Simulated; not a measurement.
# Sb5O10, a composed functional: a self-consistent calculation at fixed positions

Program: an electronic-structure code (development build), plane waves with its own PAW datasets. The cell is a slab in vacuum. It was generated, and needn't be a real material.

## Input

Lengths are in Å, energies in eV and positions fractional. Keys for the starting density, mixing and convergence are left out.

```yaml
crystal:
  lattice:
    - [9.291114, 0.0, 0.0]
    - [-0.928062, -3.989972, 0.0]
    - [0.0, 0.0, 19.657048]
  atoms:
    - { symbol: Sb, position: [0.672559, 0.270711, 0.059635] }
    - { symbol: Sb, position: [0.301008, 0.577535, 0.12722] }
    - { symbol: Sb, position: [0.93951, 0.894409, 0.198926] }
    - { symbol: Sb, position: [0.567032, 0.190198, 0.262439] }
    - { symbol: Sb, position: [0.19033, 0.495711, 0.336334] }
    - { symbol: O, position: [0.199185, 0.53816, 0.008352] }
    - { symbol: O, position: [0.836753, 0.83416, 0.077987] }
    - { symbol: O, position: [0.461323, 0.161331, 0.149019] }
    - { symbol: O, position: [0.081393, 0.464653, 0.215035] }
    - { symbol: O, position: [0.720918, 0.789811, 0.282481] }
    - { symbol: O, position: [0.515053, 0.688112, 0.043872] }
    - { symbol: O, position: [0.153022, 0.016446, 0.108961] }
    - { symbol: O, position: [0.778861, 0.29053, 0.180015] }
    - { symbol: O, position: [0.406556, 0.619179, 0.249783] }
    - { symbol: O, position: [0.040408, 0.938177, 0.31996] }
kpoints:
  mp_grid: { grid: [2, 5, 1], shift: [0.0, 0.0, 0.0] }
magnetization:
  spin_polarized: false
scf:
  occupations: { method: fermi_dirac }
  lower_state_search: "off"
hamiltonian:
  pseudopotentials: { kind: paw }
  xc: { exchange: r2scan, correlation: pbesol }
basis:
  ecutwfc: 500
```

## Result

- Free energy: -38212.5373 eV per cell, -2547.5025 eV per atom (its zero depends on the PAW datasets)
- Energy extrapolated to zero smearing: -38212.2988 eV per cell
- Valence electrons: 135
- k-points at the start of the run: 6
- Spin: not polarised

Electrons near each atom are the smooth valence density's integral over a sphere (radii in Å: Sb 1.40, O 0.95). The spheres may overlap, only waves up to 11 Å⁻¹ are summed, and the values aren't ionic charges.

| Atom | Electrons |
|---|---|
| Sb 1 | 12.43 |
| Sb 2 | 12.39 |
| Sb 3 | 12.41 |
| Sb 4 | 12.52 |
| Sb 5 | 12.52 |
| O 6 | 5.19 |
| O 7 | 5.39 |
| O 8 | 5.48 |
| O 9 | 5.48 |
| O 10 | 5.43 |
| O 11 | 5.40 |
| O 12 | 5.37 |
| O 13 | 5.47 |
| O 14 | 5.47 |
| O 15 | 5.43 |

Long-wave Fourier components of the smooth valence density, as its integral over the cell times exp(-iG·r), in electrons:

| h k l | d, Å | Re | Im |
|---|---|---|---|
| 0 0 1 | 19.657 | 45.3 | -98.9 |
| 0 0 2 | 9.829 | -32.2 | -37.4 |
| 1 0 0 | 9.050 | -2.80 | -5.15 |
| 1 0 1 | 8.220 | -12.5 | 4.61 |
| 1 0 -1 | 8.220 | -5.34 | 6.83 |
| 1 0 2 | 6.657 | 1.60 | 7.04 |
| 1 0 -2 | 6.657 | -14.5 | -6.49 |
| 0 0 3 | 6.552 | 3.37 | -0.94 |
| 1 0 3 | 5.307 | -10.6 | -0.73 |
| 1 0 -3 | 5.307 | 2.06 | -6.29 |
| 0 0 4 | 4.914 | 3.95 | -23.0 |
| 2 0 0 | 4.525 | -6.92 | -15.0 |
| 2 0 1 | 4.410 | -15.6 | 0.50 |
| 2 0 -1 | 4.410 | -0.67 | 3.62 |

This state isn't known to be the ground state.
